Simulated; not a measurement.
# NdIr3, PBE +U: a self-consistent calculation at fixed positions

Program: an electronic-structure code (development build), plane waves with its own PAW datasets. The cell is a crystal's, with a point defect. It was generated, and needn't be a real material.

## Input

Lengths are in Å, energies in eV and positions fractional. Keys for the starting density, mixing and convergence are left out.

```yaml
crystal:
  lattice:
    - [3.937449, 0.005345, 0.009722]
    - [0.005345, 3.924412, -0.000218]
    - [0.009722, -0.000218, 3.920835]
  atoms:
    - { symbol: Nd, position: [0.001345, 0.525256, 0.498956], spin: 3.0 }
    - { symbol: Ir, position: [0.535806, 0.991957, 0.510965], spin: 1.0 }
    - { symbol: Ir, position: [0.518769, 0.465285, 0.980198], spin: 1.0 }
    - { symbol: Ir, position: [0.014649, 0.035933, 0.01917], spin: 1.0 }
kpoints:
  mp_grid: { grid: [5, 5, 5], shift: [0.5, 0.5, 0.0] }
magnetization:
  spin_polarized: true
scf:
  occupations: { method: fermi_dirac }
hamiltonian:
  pseudopotentials: { kind: paw }
  xc: pbe
  hubbard:
    projectors: all-electron-ortho-atomic
    sites: [{ species: Nd, l: f, u_eff: 4.17 }]
basis:
  ecutwfc: 420
```

## Result

- Free energy: -43135.5338 eV per cell, -10783.8835 eV per atom (its zero depends on the PAW datasets)
- Energy extrapolated to zero smearing: -43135.4797 eV per cell
- Valence electrons: 65
- k-points at the start of the run: 63
- Spin: collinear
- Total spin moment of the cell: about 2.8 μB

Electrons near each atom are the smooth valence density's integral over a sphere (radii in Å: Nd 1.40, Ir 1.40). The spheres may overlap, only waves up to 11 Å⁻¹ are summed, and the values aren't ionic charges. The spin moments are the program's own, from other spheres that don't overlap.

| Atom | Electrons | Spin moment, μB |
|---|---|---|
| Nd 1 | 12.29 | 2.85 |
| Ir 2 | 16.31 | -0.08 |
| Ir 3 | 16.32 | -0.07 |
| Ir 4 | 16.31 | -0.07 |

Eigenvalues of the Hubbard occupation matrices (spin up; spin down):

- Nd 1 4f: 0.02 0.02 0.03 0.05 0.97 0.97 0.99; 0.01 0.01 0.02 0.02 0.03 0.03 0.03

Long-wave Fourier components of the smooth valence density, as the integral over the cell of the density times exp(-iG·r), in electrons:

| h k l | d, Å | Re | Im |
|---|---|---|---|
| 1 0 0 | 3.937 | -3.14 | 3.00 |
| 0 1 0 | 3.924 | 3.56 | -3.41 |
| 0 0 1 | 3.921 | 3.30 | 0.84 |
| 1 0 1 | 2.785 | 2.69 | -4.68 |
| 1 1 0 | 2.783 | 3.01 | 0.63 |
| 1 -1 0 | 2.776 | 3.11 | -0.18 |
| 0 1 -1 | 2.774 | -3.31 | -3.90 |
| 0 1 1 | 2.773 | -3.36 | -6.94 |
| 1 0 -1 | 2.771 | 3.44 | 1.13 |
| 1 1 1 | 2.273 | 24.1 | -3.78 |
| 1 -1 1 | 2.269 | 24.6 | -3.12 |
| 1 1 -1 | 2.266 | 24.9 | -3.00 |
| 1 -1 -1 | 2.262 | 23.9 | -2.20 |
| 2 0 0 | 1.969 | 18.7 | -4.74 |

This state isn't known to be the ground state. An open f shell has many self-consistent states, and a run often ends in a higher one.
